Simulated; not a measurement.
# AgO2Cu, r2SCAN +U: a self-consistent calculation at fixed positions

Program: an electronic-structure code (development build), plane waves with its own PAW datasets. The cell is strained, with displaced atoms. It was generated, and needn't be a real material.

## Input

Lengths are in Å, energies in eV and positions fractional. Keys for the starting density, mixing and convergence are left out.

```yaml
crystal:
  lattice:
    - [3.040269, -0.022251, -0.012832]
    - [-1.539405, 2.642146, 0.032728]
    - [-1.552721, 0.950078, 6.200492]
  atoms:
    - { symbol: Ag, position: [0.044166, 0.076811, 0.000799] }
    - { symbol: O, position: [0.071407, 0.8431, 0.327987] }
    - { symbol: O, position: [0.807374, 0.00392, 0.686855] }
    - { symbol: Cu, position: [0.513546, 0.501714, 0.527995] }
kpoints:
  mp_grid: { grid: [7, 7, 3], shift: [0.0, 0.0, 0.5] }
magnetization:
  spin_polarized: true
scf:
  occupations: { method: fermi_dirac }
hamiltonian:
  pseudopotentials: { kind: paw }
  xc: r2scan
  hubbard:
    projectors: all-electron-ortho-atomic
    sites: [{ species: Cu, l: d, u_eff: 6.67 }]
basis:
  ecutwfc: 500
```

## Result

- Free energy: -15366.6441 eV per cell, -3841.6610 eV per atom (its zero depends on the PAW datasets)
- Energy extrapolated to zero smearing: -15366.6198 eV per cell
- Valence electrons: 50
- k-points at the start of the run: 74
- Spin: collinear
- Total spin moment of the cell: about 1.8 μB

Electrons near each atom are the smooth valence density's integral over a sphere (radii in Å: Ag 1.40, O 0.95, Cu 1.40). The spheres may overlap, only waves up to 11 Å⁻¹ are summed, and the values aren't ionic charges. The spin moments are the program's own, from other spheres that don't overlap.

| Atom | Electrons | Spin moment, μB |
|---|---|---|
| Ag 1 | 18.18 | 0.08 |
| O 2 | 5.56 | 0.51 |
| O 3 | 5.72 | 0.34 |
| Cu 4 | 18.99 | 0.81 |

Eigenvalues of the Hubbard occupation matrices (spin up; spin down):

- Cu 4 3d: 0.99 0.99 1.00 1.00 1.00; 0.35 0.87 0.99 0.99 1.00

Long-wave Fourier components of the smooth valence density, as the integral over the cell of the density times exp(-iG·r), in electrons:

| h k l | d, Å | Re | Im |
|---|---|---|---|
| 0 0 1 | 6.184 | -5.12 | 3.20 |
| 0 0 2 | 3.092 | 20.8 | -4.63 |
| 1 -1 -1 | 2.629 | 3.89 | 0.62 |
| 0 1 0 | 2.597 | 2.67 | -1.83 |
| 1 0 0 | 2.591 | 2.38 | 0.12 |
| 0 1 1 | 2.544 | 23.2 | -7.35 |
| 1 -1 0 | 2.535 | 25.7 | 1.09 |
| 1 0 -1 | 2.516 | 26.3 | -0.53 |
| 1 -1 -2 | 2.317 | 15.5 | 5.63 |
| 1 0 1 | 2.281 | 15.2 | -8.19 |
| 0 1 -1 | 2.269 | 16.1 | -5.36 |
| 0 1 2 | 2.166 | -8.74 | -2.43 |
| 1 -1 1 | 2.139 | -8.86 | 5.70 |
| 1 0 -2 | 2.135 | -8.42 | -8.52 |

This state isn't known to be the ground state.
